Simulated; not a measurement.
# FeCl2, PBE +U with spin-orbit coupling: a self-consistent calculation at fixed positions

Program: an electronic-structure code (development build), plane waves with its own PAW datasets. The cell is strained, with displaced atoms. It was generated, and needn't be a real material.

## Input

Lengths are in Å, energies in eV and positions fractional. Keys for the starting density, mixing and convergence are left out.

```yaml
crystal:
  lattice:
    - [3.56432, 0.003117, -0.01039]
    - [-1.779461, 3.080818, -0.008027]
    - [-0.018456, -2.079389, 5.755105]
  atoms:
    - { symbol: Fe, position: [0.993602, 0.084421, 0.999039] }
    - { symbol: Cl, position: [0.59597, 0.121842, 0.773574] }
    - { symbol: Cl, position: [0.419749, 0.842081, 0.23962] }
kpoints:
  mp_grid: { grid: [6, 6, 3], shift: [0.0, 0.5, 0.0] }
magnetization:
  noncollinear: true
  spin_orbit: true
scf:
  occupations: { method: fermi_dirac }
hamiltonian:
  pseudopotentials: { kind: paw_fr }
  xc: pbe
  hubbard:
    projectors: all-electron-ortho-atomic
    sites: [{ species: Fe, l: d, u_eff: 7.55 }]
basis:
  ecutwfc: 420
```

## Result

- Free energy: -6637.3708 eV per cell, -2212.4569 eV per atom (its zero depends on the PAW datasets)
- Energy extrapolated to zero smearing: -6637.3708 eV per cell
- Valence electrons: 30
- k-points at the start of the run: 54
- Spin: spinor wavefunctions, with every site's spin moment under 0.01 μB

Electrons near each atom are the smooth valence density's integral over a sphere (radii in Å: Fe 1.40, Cl 1.28). The spheres may overlap, only waves up to 11 Å⁻¹ are summed, and the values aren't ionic charges.

| Atom | Electrons |
|---|---|
| Fe 1 | 15.56 |
| Cl 2 | 6.40 |
| Cl 3 | 6.27 |

Eigenvalues of the Hubbard occupation matrices (spin and orbital together):

- Fe 1 3d: 0.11 0.11 0.17 0.17 0.99 0.99 0.99 0.99 0.99 0.99

Long-wave Fourier components of the smooth valence density, as the integral over the cell of the density times exp(-iG·r), in electrons:

| h k l | d, Å | Re | Im |
|---|---|---|---|
| 0 0 1 | 5.746 | 15.5 | 0.03 |
| 0 1 -1 | 3.039 | 4.87 | -6.65 |
| 1 -1 0 | 3.036 | 2.87 | 7.32 |
| 1 0 0 | 3.035 | 5.35 | 0.78 |
| 1 0 -1 | 2.916 | 14.0 | 0.37 |
| 1 -1 1 | 2.902 | 10.6 | 5.75 |
| 0 1 0 | 2.894 | 13.7 | -5.16 |
| 0 0 2 | 2.873 | 4.72 | 0.66 |
| 0 1 -2 | 2.517 | 4.61 | -6.15 |
| 1 -1 -1 | 2.509 | 6.35 | 5.81 |
| 1 0 1 | 2.499 | 6.93 | 0.76 |
| 1 0 -2 | 2.311 | 13.6 | 0.40 |
| 1 -1 2 | 2.297 | 12.0 | 4.21 |
| 0 1 1 | 2.288 | 11.7 | -4.53 |

A later search on this cell and these settings reached a lower state, so the state above isn't the ground state.
